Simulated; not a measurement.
# Se4Lu4, PBE with spin-orbit coupling: a self-consistent calculation at fixed positions

Program: an electronic-structure code (development build), plane waves with its own PAW datasets. The cell is a known structure type with other elements put in, at an estimated volume, with no exact symmetry. It was generated, and needn't be a real material.

## Input

Lengths are in Å, energies in eV and positions fractional. Keys for the starting density, mixing and convergence are left out.

```yaml
crystal:
  lattice:
    - [-2.85834505, -0.00240282, 2.8285798]
    - [2.85814684, -5.7331559, 2.83318723]
    - [2.94519551, 5.81540095, 2.91062664]
  atoms:
    - { symbol: Se, position: [0.011975, 0.244938, 0.75935] }
    - { symbol: Se, position: [0.993055, 0.751684, 0.273095] }
    - { symbol: Se, position: [0.501568, 0.252205, 0.23931] }
    - { symbol: Se, position: [0.494921, 0.762186, 0.772436] }
    - { symbol: Lu, position: [0.981663, 0.998392, 0.002202] }
    - { symbol: Lu, position: [0.996728, 0.501359, 0.511487] }
    - { symbol: Lu, position: [0.497165, 0.994436, 0.492052] }
    - { symbol: Lu, position: [0.517862, 0.513165, 0.002573] }
kpoints:
  mp_grid: { grid: [5, 3, 3], shift: [0.5, 0.5, 0.5] }
magnetization:
  noncollinear: true
  spin_orbit: true
scf:
  occupations: { method: fermi_dirac }
hamiltonian:
  pseudopotentials: { kind: paw_fr }
  xc: pbe
basis:
  ecutwfc: 420
```

## Result

- Free energy: -80887.1063 eV per cell, -10110.8883 eV per atom (its zero depends on the PAW datasets)
- Energy extrapolated to zero smearing: -80887.0345 eV per cell
- Valence electrons: 164
- k-points at the start of the run: 23
- Spin: spinor wavefunctions, with every site's spin moment under 0.01 μB

Electrons near each atom are the smooth valence density's integral over a sphere (radii in Å: Se 1.40, Lu 1.40). The spheres may overlap, only waves up to 11 Å⁻¹ are summed, and the values aren't ionic charges.

| Atom | Electrons |
|---|---|
| Se 1 | 15.15 |
| Se 2 | 15.21 |
| Se 3 | 15.16 |
| Se 4 | 15.21 |
| Lu 5 | 22.87 |
| Lu 6 | 22.79 |
| Lu 7 | 22.84 |
| Lu 8 | 22.84 |

Long-wave Fourier components of the smooth valence density, as its integral over the cell times exp(-iG·r), in electrons:

| h k l | d, Å | Re | Im |
|---|---|---|---|
| 0 0 1 | 6.730 | 1.88 | -0.16 |
| 0 1 0 | 6.604 | 1.61 | 3.07 |
| 0 1 -1 | 5.773 | 0.11 | 0.30 |
| 0 1 1 | 4.082 | 0.27 | -1.66 |
| 1 0 0 | 4.021 | -0.05 | 3.88 |
| 0 1 -2 | 3.509 | 5.91 | -1.61 |
| 1 0 -1 | 3.466 | -5.38 | 1.49 |
| 0 2 -1 | 3.455 | -1.13 | -3.47 |
| 1 -1 0 | 3.446 | 0.60 | 1.06 |
| 1 0 1 | 3.438 | -1.53 | 6.50 |
| 1 1 0 | 3.423 | -1.61 | -2.46 |
| 0 0 2 | 3.365 | 27.1 | 4.55 |
| 0 2 0 | 3.302 | 25.9 | -0.06 |
| 1 1 -1 | 3.301 | 25.8 | -1.44 |

This state isn't known to be the ground state.
